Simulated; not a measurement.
# Pd2H8Rb4, PBE: a self-consistent calculation at fixed positions

Program: an electronic-structure code (development build), plane waves with its own PAW datasets. The cell is strained, with displaced atoms. It was generated, and needn't be a real material.

## Input

Lengths are in Å, energies in eV and positions fractional. Keys for the starting density, mixing and convergence are left out.

```yaml
crystal:
  lattice:
    - [5.968225, 0.119996, -0.06125]
    - [0.119996, 5.887821, -0.032787]
    - [-0.089295, -0.047798, 8.836245]
  atoms:
    - { symbol: Pd, position: [0.991181, 0.980105, 0.009191], spin: 1.0 }
    - { symbol: Pd, position: [0.489738, 0.525888, 0.49614], spin: 1.0 }
    - { symbol: H, position: [0.217068, 0.218874, 0.0173] }
    - { symbol: H, position: [0.309715, 0.676826, 0.511814] }
    - { symbol: H, position: [0.785331, 0.797218, 0.97681] }
    - { symbol: H, position: [0.716097, 0.279755, 0.506087] }
    - { symbol: H, position: [0.003741, 0.960873, 0.189103] }
    - { symbol: H, position: [0.512996, 0.476807, 0.706942] }
    - { symbol: H, position: [0.457779, 0.500619, 0.308153] }
    - { symbol: H, position: [0.009805, 0.991225, 0.789208] }
    - { symbol: Rb, position: [0.035908, 0.440519, 0.23847] }
    - { symbol: Rb, position: [0.986984, 0.459474, 0.749566] }
    - { symbol: Rb, position: [0.538472, 0.011924, 0.24218] }
    - { symbol: Rb, position: [0.489944, 0.996417, 0.758577] }
kpoints:
  mp_grid: { grid: [3, 3, 2], shift: [0.0, 0.0, 0.5] }
magnetization:
  spin_polarized: true
scf:
  occupations: { method: cold, width: 0.0132 }
hamiltonian:
  pseudopotentials: { kind: paw }
  xc: pbe
basis:
  ecutwfc: 420
```

## Result

- Free energy: -27144.0388 eV per cell, -1938.8599 eV per atom (its zero depends on the PAW datasets)
- Energy extrapolated to zero smearing: -27144.0388 eV per cell
- Valence electrons: 80
- k-points at the start of the run: 9
- Spin: collinear, with every site's spin moment under 0.01 μB

Electrons near each atom are the smooth valence density's integral over a sphere (radii in Å: Pd 1.40, H 0.66, Rb 1.40). The spheres may overlap, only waves up to 11 Å⁻¹ are summed, and the values aren't ionic charges.

| Atom | Electrons |
|---|---|
| Pd 1 | 17.40 |
| Pd 2 | 17.62 |
| H 3 | 0.60 |
| H 4 | 0.88 |
| H 5 | 0.65 |
| H 6 | 0.60 |
| H 7 | 0.70 |
| H 8 | 0.61 |
| H 9 | 0.67 |
| H 10 | 0.60 |
| Rb 11 | 7.47 |
| Rb 12 | 7.46 |
| Rb 13 | 7.46 |
| Rb 14 | 7.46 |

Long-wave Fourier components of the smooth valence density, as its integral over the cell times exp(-iG·r), in electrons:

| h k l | d, Å | Re | Im |
|---|---|---|---|
| 0 0 1 | 8.835 | 1.30 | -1.12 |
| 1 0 0 | 5.964 | -0.08 | -0.10 |
| 0 1 0 | 5.884 | 0.62 | -0.13 |
| 1 0 -1 | 4.989 | 32.9 | 2.23 |
| 0 1 -1 | 4.921 | 33.7 | 0.16 |
| 1 0 1 | 4.898 | 31.7 | 1.12 |
| 0 1 1 | 4.874 | 31.3 | -1.24 |
| 0 0 2 | 4.417 | 5.70 | -2.02 |
| 1 1 0 | 4.276 | 9.47 | 0.39 |
| 1 -1 0 | 4.106 | 9.96 | 7.28 |
| 1 1 -1 | 3.882 | -7.99 | 4.70 |
| 1 1 1 | 3.816 | -1.00 | 2.84 |
| 1 -1 -1 | 3.733 | -0.79 | -2.20 |
| 1 -1 1 | 3.715 | 6.02 | -6.03 |

This state isn't known to be the ground state.
